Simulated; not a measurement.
# Ga2H6, revPBE with spin-orbit coupling: a self-consistent calculation at fixed positions

Program: an electronic-structure code (development build), plane waves with its own PAW datasets. The cell is a known structure type with other elements put in, at an estimated volume. It was generated, and needn't be a real material.

## Input

Lengths are in Å, energies in eV and positions fractional. Keys for the starting density, mixing and convergence are left out.

```yaml
crystal:
  lattice:
    - [2.30933, 3.99987, 0.0]
    - [-2.30933, 3.99987, 0.0]
    - [0.0, -2.66658, 4.084337]
  atoms:
    - { symbol: Ga, position: [0.0, 0.0, 0.0] }
    - { symbol: Ga, position: [0.5, 0.5, 0.5] }
    - { symbol: H, position: [0.878, 0.622, 0.75] }
    - { symbol: H, position: [0.25, 0.878, 0.75] }
    - { symbol: H, position: [0.622, 0.25, 0.75] }
    - { symbol: H, position: [0.122, 0.378, 0.25] }
    - { symbol: H, position: [0.75, 0.122, 0.25] }
    - { symbol: H, position: [0.378, 0.75, 0.25] }
kpoints:
  mp_grid: { grid: [5, 5, 5], shift: [0.0, 0.0, 0.5] }
magnetization:
  noncollinear: true
  spin_orbit: true
scf:
  occupations: { method: methfessel_paxton, width: 0.012 }
hamiltonian:
  pseudopotentials: { kind: paw_fr }
  xc: revpbe
basis:
  ecutwfc: 420
```

## Result

- Free energy: -7667.5429 eV per cell, -958.4429 eV per atom (its zero depends on the PAW datasets)
- Energy extrapolated to zero smearing: -7667.5429 eV per cell
- Valence electrons: 32
- k-points at the start of the run: 19
- Spin: spinor wavefunctions, with every site's spin moment under 0.01 μB

Electrons near each atom are the smooth valence density's integral over a sphere (radii in Å: Ga 1.40, H 0.66). The spheres may overlap, only waves up to 11 Å⁻¹ are summed, and the values aren't ionic charges.

| Atom | Electrons |
|---|---|
| Ga 1 | 12.13 |
| Ga 2 | 12.13 |
| H 3 | 0.68 |
| H 4 | 0.68 |
| H 5 | 0.68 |
| H 6 | 0.68 |
| H 7 | 0.68 |
| H 8 | 0.68 |

Long-wave Fourier components of the smooth valence density, as the integral over the cell of the density times exp(-iG·r), in electrons:

| h k l | d, Å | Re | Im |
|---|---|---|---|
| 1 1 0 | 3.349 | 19.6 | 0.00 |
| 0 1 -1 | 3.349 | 19.6 | 0.00 |
| 1 0 -1 | 3.349 | 19.6 | 0.00 |
| 0 1 1 | 2.432 | 15.4 | 0.00 |
| 1 0 1 | 2.432 | 15.4 | 0.00 |
| 1 1 -2 | 2.432 | 15.4 | 0.00 |
| 1 2 -1 | 2.309 | 13.8 | 0.00 |
| 1 -1 0 | 2.309 | 13.8 | 0.00 |
| 2 1 -1 | 2.309 | 13.8 | 0.00 |
| 0 0 2 | 2.042 | 11.2 | 0.00 |
| 1 2 0 | 2.010 | 2.29 | 0.00 |
| 1 2 -2 | 2.010 | -2.29 | 0.00 |
| 1 -1 1 | 2.010 | 2.29 | 0.00 |
| 2 1 0 | 2.010 | -2.29 | 0.00 |

This state isn't known to be the ground state.
